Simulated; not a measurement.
# BRh, a composed functional: a self-consistent calculation at fixed positions

Program: an electronic-structure code (development build), plane waves with its own PAW datasets. The system is an isolated atom, molecule or cluster in a periodic box.

## Input

Lengths are in Å, energies in eV and positions fractional. Keys for the starting density, mixing and convergence are left out.

```yaml
crystal:
  lattice:
    - [10.692582, 0.0, 0.0]
    - [0.0, 13.030922, 0.0]
    - [0.0, 0.0, 9.797663]
  atoms:
    - { symbol: B, position: [0.352776, 0.789265, 0.388016] }
    - { symbol: Rh, position: [0.272611, 0.656435, 0.380234] }
kpoints:
  mp_grid: { grid: [1, 1, 1], shift: [0.0, 0.0, 0.0] }
magnetization:
  spin_polarized: false
scf:
  occupations: { method: fermi_dirac }
  lower_state_search: "off"
hamiltonian:
  pseudopotentials: { kind: paw }
  xc: { exchange: { b88: 0.22, slater: 0.78 }, correlation: vwn5 }
basis:
  ecutwfc: 420
```

## Result

- Free energy: -6465.9830 eV per cell, -3232.9915 eV per atom (its zero depends on the PAW datasets)
- Energy extrapolated to zero smearing: -6465.9495 eV per cell
- Valence electrons: 20
- k-points at the start of the run: 1
- Spin: not polarised

Electrons near each atom are the smooth valence density's integral over a sphere (radii in Å: B 1.15, Rh 1.40). The spheres may overlap, only waves up to 11 Å⁻¹ are summed, and the values aren't ionic charges.

| Atom | Electrons |
|---|---|
| B 1 | 2.37 |
| Rh 2 | 16.09 |

Long-wave Fourier components of the smooth valence density, as its integral over the cell times exp(-iG·r), in electrons:

| h k l | d, Å | Re | Im |
|---|---|---|---|
| 0 1 0 | 13.031 | -8.31 | 16.6 |
| 1 0 0 | 10.693 | -4.09 | -18.3 |
| 0 0 1 | 9.798 | -13.9 | -12.8 |
| 1 1 0 | 8.266 | 16.1 | 4.55 |
| 1 -1 0 | 8.266 | -14.3 | 11.6 |
| 0 1 1 | 7.831 | 16.5 | -6.10 |
| 0 1 -1 | 7.831 | -4.85 | -17.0 |
| 1 0 1 | 7.224 | -8.99 | 15.3 |
| 1 0 -1 | 7.224 | 14.7 | 10.2 |
| 0 2 0 | 6.516 | -8.28 | -12.8 |
| 1 1 1 | 6.318 | -8.10 | -13.6 |
| 1 1 -1 | 6.318 | -14.3 | 7.19 |
| 1 -1 1 | 6.318 | 17.5 | 1.11 |
| 1 -1 -1 | 6.318 | 2.49 | -17.3 |

This state isn't known to be the ground state.
